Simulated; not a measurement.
# NPdCd3, HSE06: a self-consistent calculation at fixed positions

Program: an electronic-structure code (development build), plane waves with its own PAW datasets. The cell is a known structure type with other elements put in, at an estimated volume. It was generated, and needn't be a real material.

## Input

Lengths are in Å, energies in eV and positions fractional. Keys for the starting density, mixing and convergence are left out.

```yaml
crystal:
  lattice:
    - [4.589275, 0.0, 0.0]
    - [0.0, 4.589275, 0.0]
    - [0.0, 0.0, 4.589275]
  atoms:
    - { symbol: "N", position: [0.0, 0.0, 0.0] }
    - { symbol: Pd, position: [0.5, 0.5, 0.5] }
    - { symbol: Cd, position: [0.0, 0.5, 0.5] }
    - { symbol: Cd, position: [0.5, 0.0, 0.5] }
    - { symbol: Cd, position: [0.5, 0.5, 0.0] }
kpoints:
  mp_grid: { grid: [2, 2, 2], shift: [0, 0, 0] }
magnetization:
  spin_polarized: false
scf:
  occupations: { method: fermi_dirac }
hamiltonian:
  pseudopotentials: { kind: paw }
  xc: hse06
basis:
  ecutwfc: 420
```

## Result

The hybrid ran on the mesh above. Its free energy and density were then corrected to a 4×4×4 mesh, by adding the change that a PBE run showed between the two meshes.

- Free energy: -32124.5452 eV per cell, -6424.9090 eV per atom (its zero depends on the PAW datasets)
- Valence electrons: 83
- k-points at the start of the run: 4
- Spin: not polarised

Electrons near each atom are the smooth valence density's integral over a sphere (radii in Å: N 1.02, Pd 1.40, Cd 1.40). The spheres may overlap, only waves up to 11 Å⁻¹ are summed, and the values aren't ionic charges.

| Atom | Electrons |
|---|---|
| N 1 | 4.19 |
| Pd 2 | 18.51 |
| Cd 3 | 19.06 |
| Cd 4 | 19.06 |
| Cd 5 | 19.06 |

Long-wave Fourier components of the smooth valence density, as its integral over the cell times exp(-iG·r), in electrons:

| h k l | d, Å | Re | Im |
|---|---|---|---|
| 0 0 1 | 4.589 | -27.1 | 0.00 |
| 0 1 0 | 4.589 | -27.1 | 0.00 |
| 1 0 0 | 4.589 | -27.1 | 0.00 |
| 0 1 1 | 3.245 | 1.85 | 0.00 |
| 0 1 -1 | 3.245 | 1.85 | 0.00 |
| 1 0 1 | 3.245 | 1.85 | 0.00 |
| 1 0 -1 | 3.245 | 1.85 | 0.00 |
| 1 1 0 | 3.245 | 1.85 | 0.00 |
| 1 -1 0 | 3.245 | 1.85 | 0.00 |
| 1 1 1 | 2.650 | 29.2 | 0.00 |
| 1 1 -1 | 2.650 | 29.2 | 0.00 |
| 1 -1 1 | 2.650 | 29.2 | 0.00 |
| 1 -1 -1 | 2.650 | 29.2 | 0.00 |
| 0 0 2 | 2.295 | 43.7 | 0.00 |

This state isn't known to be the ground state.
